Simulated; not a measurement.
# C3B4Tb2, a composed functional: a self-consistent calculation at fixed positions

Program: an electronic-structure code (development build), plane waves with its own PAW datasets. The cell is a crystal's, with a point defect. It was generated, and needn't be a real material.

## Input

Lengths are in Å, energies in eV and positions fractional. Keys for the starting density, mixing and convergence are left out.

```yaml
crystal:
  lattice:
    - [5.335793, -0.112263, -0.077715]
    - [-0.112263, 5.422743, 0.111758]
    - [-0.052083, 0.074897, 3.613451]
  atoms:
    - { symbol: C, position: [0.358822, 0.178052, 0.482209] }
    - { symbol: C, position: [0.851726, 0.310843, 0.551421] }
    - { symbol: C, position: [0.626677, 0.819875, 0.488993] }
    - { symbol: B, position: [0.371466, 0.867113, 0.484798] }
    - { symbol: B, position: [0.161765, 0.390602, 0.43229] }
    - { symbol: B, position: [0.641177, 0.148654, 0.498672] }
    - { symbol: B, position: [0.861538, 0.649543, 0.484076] }
    - { symbol: Tb, position: [0.995433, 0.023647, 0.015723] }
    - { symbol: Tb, position: [0.516087, 0.517256, 0.001102] }
kpoints:
  mp_grid: { grid: [4, 4, 5], shift: [0.5, 0.0, 0.0] }
magnetization:
  spin_polarized: false
scf:
  occupations: { method: fermi_dirac }
  lower_state_search: standard
hamiltonian:
  pseudopotentials: { kind: paw }
  xc: { exchange: r2scan, correlation: pbe }
total_charge: 1
basis:
  ecutwfc: 500
```

## Result

- Free energy: -21293.5377 eV per cell, -2365.9486 eV per atom (its zero depends on the PAW datasets)
- Valence electrons: 61
- Spin: not polarised

Electrons near each atom are the smooth valence density's integral over a sphere (radii in Å: C 1.06, B 1.15, Tb 1.40). The spheres may overlap, only waves up to 11 Å⁻¹ are summed, and the values aren't ionic charges.

| Atom | Electrons |
|---|---|
| C 1 | 4.19 |
| C 2 | 4.18 |
| C 3 | 4.33 |
| B 4 | 3.38 |
| B 5 | 2.97 |
| B 6 | 3.90 |
| B 7 | 2.90 |
| Tb 8 | 16.78 |
| Tb 9 | 16.83 |

Long-wave Fourier components of the smooth valence density, as its integral over the cell times exp(-iG·r), in electrons:

| h k l | d, Å | Re | Im |
|---|---|---|---|
| 0 1 0 | 5.416 | 1.33 | -3.53 |
| 1 0 0 | 5.331 | -2.78 | 4.48 |
| 1 -1 0 | 3.879 | 23.6 | 3.33 |
| 1 1 0 | 3.724 | 19.5 | -6.53 |
| 0 0 1 | 3.610 | 11.3 | -2.12 |
| 0 1 1 | 3.062 | -1.05 | 0.40 |
| 1 0 -1 | 3.028 | 3.38 | 0.27 |
| 1 0 1 | 2.951 | 0.99 | -0.89 |
| 0 1 -1 | 2.949 | -1.67 | 2.53 |
| 1 -1 -1 | 2.710 | 22.9 | 3.31 |
| 0 2 0 | 2.708 | 15.4 | -3.92 |
| 2 0 0 | 2.665 | 18.7 | 0.51 |
| 1 1 1 | 2.603 | 25.0 | -1.76 |
| 1 1 -1 | 2.581 | 23.7 | -1.98 |

This state isn't known to be the ground state.
